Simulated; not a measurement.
# Ni4Mn4P4, r2SCAN +U: a self-consistent calculation at fixed positions

Program: an electronic-structure code (development build), plane waves with its own PAW datasets. The cell is a known structure type with other elements put in, at an estimated volume. It was generated, and needn't be a real material.

## Input

Lengths are in Å, energies in eV and positions fractional. Keys for the starting density, mixing and convergence are left out.

```yaml
crystal:
  lattice:
    - [5.977375, 0.0, 0.0]
    - [0.0, 3.500174, 0.0]
    - [0.0, 0.0, 6.736582]
  atoms:
    - { symbol: Ni, position: [0.1398, 0.25, 0.4379] }
    - { symbol: Ni, position: [0.3602, 0.75, 0.9379] }
    - { symbol: Ni, position: [0.6398, 0.25, 0.0621] }
    - { symbol: Ni, position: [0.8602, 0.75, 0.5621] }
    - { symbol: Mn, position: [0.031, 0.25, 0.8384] }
    - { symbol: Mn, position: [0.469, 0.75, 0.3384] }
    - { symbol: Mn, position: [0.531, 0.25, 0.6616] }
    - { symbol: Mn, position: [0.969, 0.75, 0.1616] }
    - { symbol: P, position: [0.7819, 0.25, 0.3675] }
    - { symbol: P, position: [0.7181, 0.75, 0.8675] }
    - { symbol: P, position: [0.2819, 0.25, 0.1325] }
    - { symbol: P, position: [0.2181, 0.75, 0.6325] }
kpoints:
  mp_grid: { grid: [3, 5, 3], shift: [0.5, 0.0, 0.0] }
magnetization:
  spin_polarized: false
scf:
  occupations: { method: fermi_dirac }
  lower_state_search: "off"
hamiltonian:
  pseudopotentials: { kind: paw }
  xc: r2scan
  hubbard:
    projectors: all-electron-ortho-atomic
    sites:
      - { species: Mn, l: d, u: 4.24, j: 1.0 }
      - { species: Ni, l: d, u: 1.9, j: 0.75 }
basis:
  ecutwfc: 500
```

## Result

- Free energy: -42021.0687 eV per cell, -3501.7557 eV per atom (its zero depends on the PAW datasets)
- Energy extrapolated to zero smearing: -42021.0035 eV per cell
- Valence electrons: 152
- k-points at the start of the run: 12
- Spin: not polarised

Electrons near each atom are the smooth valence density's integral over a sphere (radii in Å: Ni 1.38, Mn 1.40, P 1.39). The spheres may overlap, only waves up to 11 Å⁻¹ are summed, and the values aren't ionic charges.

| Atom | Electrons |
|---|---|
| Ni 1 | 18.45 |
| Ni 2 | 18.45 |
| Ni 3 | 18.45 |
| Ni 4 | 18.45 |
| Mn 5 | 14.57 |
| Mn 6 | 14.57 |
| Mn 7 | 14.57 |
| Mn 8 | 14.57 |
| P 9 | 5.29 |
| P 10 | 5.29 |
| P 11 | 5.29 |
| P 12 | 5.29 |

Eigenvalues of the Hubbard occupation matrices (for one spin):

- Ni 1 3d: 0.85 0.86 0.91 0.92 0.93
- Ni 2 3d: 0.85 0.86 0.91 0.92 0.93
- Ni 3 3d: 0.85 0.86 0.91 0.92 0.93
- Ni 4 3d: 0.85 0.86 0.91 0.92 0.93
- Mn 5 3d: 0.18 0.22 0.77 0.87 0.93
- Mn 6 3d: 0.18 0.22 0.77 0.87 0.93
- Mn 7 3d: 0.18 0.22 0.77 0.87 0.93
- Mn 8 3d: 0.18 0.22 0.77 0.87 0.93

Long-wave Fourier components of the smooth valence density, as its integral over the cell times exp(-iG·r), in electrons:

| h k l | d, Å | Re | Im |
|---|---|---|---|
| 1 0 1 | 4.471 | -12.9 | 0.00 |
| 1 0 -1 | 4.471 | -12.9 | 0.00 |
| 0 0 2 | 3.368 | 20.3 | 0.00 |
| 0 1 1 | 3.106 | 9.40 | 0.00 |
| 0 1 -1 | 3.106 | -9.40 | 0.00 |
| 2 0 0 | 2.989 | 22.0 | 0.00 |
| 1 0 2 | 2.934 | 30.0 | 0.00 |
| 1 0 -2 | 2.934 | -30.0 | 0.00 |
| 1 1 1 | 2.756 | 29.4 | 0.00 |
| 1 1 -1 | 2.756 | 29.4 | 0.00 |
| 1 -1 1 | 2.756 | -29.4 | 0.00 |
| 1 -1 -1 | 2.756 | -29.4 | 0.00 |
| 2 0 1 | 2.732 | -5.18 | 0.00 |
| 2 0 -1 | 2.732 | 5.18 | 0.00 |

This state isn't known to be the ground state.
